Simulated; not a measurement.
# BaTiO3, revPBE: a self-consistent calculation at fixed positions

Program: an electronic-structure code (development build), plane waves with its own PAW datasets. The cell matches entry 9016152 of the Crystallography Open Database, at 0.987 times its volume per atom.

## Input

Lengths are in Å, energies in eV and positions fractional. Keys for the starting density, mixing and convergence are left out.

```yaml
crystal:
  lattice:
    - [3.98703955, 0.0, 0.0]
    - [0.01134119, 3.98701963, 0.0]
    - [0.01134119, 0.01131132, 3.98700968]
  atoms:
    - { symbol: Ba, position: [0.0, 0.0, 0.0] }
    - { symbol: Ti, position: [0.4845, 0.4845, 0.4845] }
    - { symbol: O, position: [0.5086, 0.5086, 0.0175] }
    - { symbol: O, position: [0.0175, 0.5086, 0.5086] }
    - { symbol: O, position: [0.5086, 0.0175, 0.5086] }
kpoints:
  mp_grid: { grid: [5, 5, 5], shift: [0.5, 0.5, 0.5] }
magnetization:
  spin_polarized: false
scf:
  occupations: { method: fermi_dirac }
  lower_state_search: "off"
hamiltonian:
  pseudopotentials: { kind: paw }
  xc: revpbe
basis:
  ecutwfc: 420
```

## Result

- Free energy: -10173.0491 eV per cell, -2034.6098 eV per atom (its zero depends on the PAW datasets)
- Energy extrapolated to zero smearing: -10173.0491 eV per cell
- Valence electrons: 40
- k-points at the start of the run: 19
- Spin: not polarised

Electrons near each atom are the smooth valence density's integral over a sphere (radii in Å: Ba 1.40, Ti 1.40, O 0.95). The spheres may overlap, only waves up to 11 Å⁻¹ are summed, and the values aren't ionic charges.

| Atom | Electrons |
|---|---|
| Ba 1 | 7.46 |
| Ti 2 | 12.02 |
| O 3 | 5.73 |
| O 4 | 5.73 |
| O 5 | 5.73 |

Long-wave Fourier components of the smooth valence density, as its integral over the cell times exp(-iG·r), in electrons:

| h k l | d, Å | Re | Im |
|---|---|---|---|
| 0 0 1 | 3.987 | -8.51 | -0.87 |
| 0 1 0 | 3.987 | -8.51 | -0.87 |
| 1 0 0 | 3.987 | -8.51 | -0.87 |
| 0 1 1 | 2.823 | 5.51 | 2.33 |
| 1 0 1 | 2.823 | 5.51 | 2.33 |
| 1 1 0 | 2.823 | 5.51 | 2.33 |
| 0 1 -1 | 2.815 | 5.53 | 0.00 |
| 1 0 -1 | 2.815 | 5.53 | 0.00 |
| 1 -1 0 | 2.815 | 5.53 | 0.00 |
| 1 1 1 | 2.308 | 7.02 | -4.06 |
| 1 -1 1 | 2.300 | 6.98 | -1.36 |
| 1 1 -1 | 2.300 | 6.98 | -1.36 |
| 1 -1 -1 | 2.300 | 6.98 | 1.36 |
| 0 0 2 | 1.994 | 14.6 | -0.42 |

This state isn't known to be the ground state.
